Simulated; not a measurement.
# Si2O6W4, a composed functional: a self-consistent calculation at fixed positions

Program: an electronic-structure code (development build), plane waves with its own PAW datasets. The cell is a known structure type with other elements put in, at an estimated volume. It was generated, and needn't be a real material.

## Input

Lengths are in Å, energies in eV and positions fractional. Keys for the starting density, mixing and convergence are left out.

```yaml
crystal:
  lattice:
    - [0.0, 5.770015, 0.0]
    - [4.998443, -2.885007, 0.0]
    - [0.0, 0.0, -4.610261]
  atoms:
    - { symbol: Si, position: [0.166, 0.0, 0.437] }
    - { symbol: Si, position: [0.834, 0.0, 0.937] }
    - { symbol: O, position: [0.416, 0.26, 0.5] }
    - { symbol: O, position: [0.584, 0.74, 0.0] }
    - { symbol: O, position: [0.156, 0.74, 0.5] }
    - { symbol: O, position: [0.844, 0.26, 0.0] }
    - { symbol: W, position: [0.505, 0.332, 0.0] }
    - { symbol: W, position: [0.495, 0.668, 0.5] }
    - { symbol: W, position: [0.173, 0.668, 0.0] }
    - { symbol: W, position: [0.827, 0.332, 0.5] }
    - { symbol: O, position: [0.077, 0.0, 0.105] }
    - { symbol: O, position: [0.923, 0.0, 0.605] }
kpoints:
  mp_grid: { grid: [4, 4, 4], shift: [0.0, 0.0, 0.5] }
magnetization:
  spin_polarized: false
scf:
  occupations: { method: fermi_dirac }
  lower_state_search: "off"
hamiltonian:
  pseudopotentials: { kind: paw }
  xc:
    exchange: { pbe: { weight: 1.0, kappa: 0.719, mu: 0.2501 } }
    correlation: pbesol
basis:
  ecutwfc: 420
```

## Result

- Free energy: -46451.0136 eV per cell, -3870.9178 eV per atom (its zero depends on the PAW datasets)
- Energy extrapolated to zero smearing: -46450.8916 eV per cell
- Valence electrons: 100
- k-points at the start of the run: 14
- Spin: not polarised

Electrons near each atom are the smooth valence density's integral over a sphere (radii in Å: Si 1.40, O 0.95, W 1.40). The spheres may overlap, only waves up to 11 Å⁻¹ are summed, and the values aren't ionic charges.

| Atom | Electrons |
|---|---|
| Si 1 | 8.89 |
| Si 2 | 8.89 |
| O 3 | 6.01 |
| O 4 | 6.01 |
| O 5 | 6.01 |
| O 6 | 6.01 |
| W 7 | 12.39 |
| W 8 | 12.39 |
| W 9 | 12.39 |
| W 10 | 12.39 |
| O 11 | 6.09 |
| O 12 | 6.09 |

Long-wave Fourier components of the smooth valence density, as its integral over the cell times exp(-iG·r), in electrons:

| h k l | d, Å | Re | Im |
|---|---|---|---|
| 0 1 0 | 4.998 | -7.31 | 0.00 |
| 1 0 0 | 4.997 | -3.12 | 0.00 |
| 1 -1 0 | 4.997 | -3.12 | 0.00 |
| 1 0 1 | 3.389 | -3.57 | -2.90 |
| 1 0 -1 | 3.389 | 3.57 | -2.90 |
| 1 -1 1 | 3.389 | -3.57 | -2.90 |
| 1 -1 -1 | 3.389 | 3.57 | -2.90 |
| 1 1 0 | 2.886 | 26.1 | 0.00 |
| 1 -2 0 | 2.886 | 26.1 | 0.00 |
| 2 -1 0 | 2.885 | -23.3 | 0.00 |
| 0 2 0 | 2.499 | -17.9 | 0.00 |
| 2 0 0 | 2.499 | 9.55 | 0.00 |
| 2 -2 0 | 2.499 | 9.55 | 0.00 |
| 1 1 1 | 2.446 | -2.49 | 5.60 |

This state isn't known to be the ground state.
